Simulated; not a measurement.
# Zn6Ni2, PBE: a self-consistent calculation at fixed positions

Program: an electronic-structure code (development build), plane waves with its own PAW datasets. The cell is a known structure type with other elements put in, then strained and with its atoms displaced. It was generated, and needn't be a real material.

## Input

Lengths are in Å, energies in eV and positions fractional. Keys for the starting density, mixing and convergence are left out.

```yaml
crystal:
  lattice:
    - [4.322233, 0.051758, 0.063059]
    - [-2.116292, 3.931317, -0.052853]
    - [0.114655, -0.044768, 7.620331]
  atoms:
    - { symbol: Zn, position: [0.951294, 0.961415, 0.246355] }
    - { symbol: Zn, position: [0.071396, 0.029456, 0.707588] }
    - { symbol: Ni, position: [0.367894, 0.716661, 0.252065] }
    - { symbol: Ni, position: [0.642865, 0.33116, 0.753059] }
    - { symbol: Zn, position: [0.275823, 0.660785, 0.574768] }
    - { symbol: Zn, position: [0.711325, 0.344874, 0.092688] }
    - { symbol: Zn, position: [0.394032, 0.741826, 0.914929] }
    - { symbol: Zn, position: [0.645506, 0.290378, 0.402005] }
kpoints:
  mp_grid: { grid: [5, 5, 3], shift: [0.5, 0.0, 0.0] }
magnetization:
  spin_polarized: false
scf:
  occupations: { method: fermi_dirac }
  lower_state_search: "off"
hamiltonian:
  pseudopotentials: { kind: paw }
  xc: pbe
basis:
  ecutwfc: 420
```

## Result

- Free energy: -31593.1497 eV per cell, -3949.1437 eV per atom (its zero depends on the PAW datasets)
- Energy extrapolated to zero smearing: -31593.0919 eV per cell
- Valence electrons: 108
- k-points at the start of the run: 38
- Spin: not polarised

Electrons near each atom are the smooth valence density's integral over a sphere (radii in Å: Zn 1.40, Ni 1.38). The spheres may overlap, only waves up to 11 Å⁻¹ are summed, and the values aren't ionic charges.

| Atom | Electrons |
|---|---|
| Zn 1 | 11.30 |
| Zn 2 | 11.30 |
| Ni 3 | 17.63 |
| Ni 4 | 17.49 |
| Zn 5 | 11.26 |
| Zn 6 | 11.25 |
| Zn 7 | 11.13 |
| Zn 8 | 11.26 |

Long-wave Fourier components of the smooth valence density, as its integral over the cell times exp(-iG·r), in electrons:

| h k l | d, Å | Re | Im |
|---|---|---|---|
| 0 0 1 | 7.617 | -2.72 | -2.25 |
| 0 1 0 | 3.956 | -5.21 | 2.62 |
| 1 0 0 | 3.830 | -19.1 | 0.90 |
| 0 0 2 | 3.809 | -30.6 | -3.36 |
| 1 -1 0 | 3.755 | -20.4 | -4.06 |
| 0 1 -1 | 3.528 | -14.2 | 4.50 |
| 0 1 1 | 3.494 | 12.7 | -0.71 |
| 1 0 1 | 3.450 | -3.73 | 6.18 |
| 1 -1 1 | 3.411 | 12.7 | 4.61 |
| 1 0 -1 | 3.393 | -4.45 | 5.94 |
| 1 -1 -1 | 3.326 | -14.6 | -1.69 |
| 0 1 -2 | 2.760 | -9.84 | -0.03 |
| 1 0 2 | 2.729 | -5.71 | -13.7 |
| 0 1 2 | 2.728 | -11.5 | 1.28 |

This state isn't known to be the ground state.
